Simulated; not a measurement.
# Sm2Ti2Se2O5, a composed functional: a self-consistent calculation at fixed positions

Program: an electronic-structure code (development build), plane waves with its own PAW datasets. The cell is a known structure type with other elements put in, then strained and with its atoms displaced. It was generated, and needn't be a real material.

## Input

Lengths are in Å, energies in eV and positions fractional. Keys for the starting density, mixing and convergence are left out.

```yaml
crystal:
  lattice:
    - [0.0, 3.816386, -0.001569]
    - [3.811639, 0.0, -0.025083]
    - [1.981232, 1.912909, -11.391707]
  atoms:
    - { symbol: Sm, position: [0.169968, 0.160887, 0.665959] }
    - { symbol: Sm, position: [0.836147, 0.831399, 0.334288] }
    - { symbol: Ti, position: [0.573193, 0.578419, 0.843814] }
    - { symbol: Ti, position: [0.431881, 0.423288, 0.15725] }
    - { symbol: Se, position: [0.713396, 0.702234, 0.593954] }
    - { symbol: Se, position: [0.300405, 0.284816, 0.408768] }
    - { symbol: O, position: [0.49209, 0.495878, 0.00159] }
    - { symbol: O, position: [0.087125, 0.608893, 0.804185] }
    - { symbol: O, position: [0.592571, 0.100364, 0.804244] }
    - { symbol: O, position: [0.898949, 0.402074, 0.193592] }
    - { symbol: O, position: [0.408235, 0.903194, 0.191279] }
kpoints:
  mp_grid: { grid: [5, 5, 2], shift: [0.0, 0.0, 0.0] }
magnetization:
  spin_polarized: false
scf:
  occupations: { method: fermi_dirac, width: 0.1032 }
  lower_state_search: "off"
hamiltonian:
  pseudopotentials: { kind: paw }
  xc: { exchange: { pbe: 0.61, rpw86: 0.39 }, correlation: lyp }
basis:
  ecutwfc: 420
```

## Result

- Free energy: -35364.9828 eV per cell, -3214.9984 eV per atom (its zero depends on the PAW datasets)
- Energy extrapolated to zero smearing: -35364.4667 eV per cell
- Valence electrons: 118
- k-points at the start of the run: 26
- Spin: not polarised

Electrons near each atom are the smooth valence density's integral over a sphere (radii in Å: Sm 1.40, Ti 1.40, Se 1.40, O 0.95). The spheres may overlap, only waves up to 11 Å⁻¹ are summed, and the values aren't ionic charges.

| Atom | Electrons |
|---|---|
| Sm 1 | 13.83 |
| Sm 2 | 13.80 |
| Ti 3 | 11.99 |
| Ti 4 | 12.13 |
| Se 5 | 15.35 |
| Se 6 | 15.34 |
| O 7 | 5.78 |
| O 8 | 5.76 |
| O 9 | 5.76 |
| O 10 | 5.76 |
| O 11 | 5.76 |

Long-wave Fourier components of the smooth valence density, as its integral over the cell times exp(-iG·r), in electrons:

| h k l | d, Å | Re | Im |
|---|---|---|---|
| 0 0 1 | 11.378 | -14.5 | 0.21 |
| 0 0 2 | 5.689 | -20.7 | -0.61 |
| 0 0 3 | 3.792 | -3.56 | -0.71 |
| 0 1 1 | 3.767 | -17.5 | 0.29 |
| 1 0 1 | 3.764 | -16.4 | 0.59 |
| 1 0 0 | 3.763 | -16.4 | 0.47 |
| 0 1 0 | 3.751 | -15.2 | 0.13 |
| 0 1 2 | 3.424 | -7.14 | -0.09 |
| 1 0 2 | 3.410 | -6.53 | -0.94 |
| 1 0 -1 | 3.408 | -8.70 | -0.66 |
| 0 1 -1 | 3.388 | -7.66 | 0.16 |
| 0 1 3 | 2.941 | -6.12 | -0.69 |
| 1 0 3 | 2.925 | -5.86 | 0.68 |
| 1 0 -2 | 2.923 | -6.70 | -0.54 |

A later search on this cell and these settings reached a state 3.1 meV per atom lower, so the state above isn't the ground state.
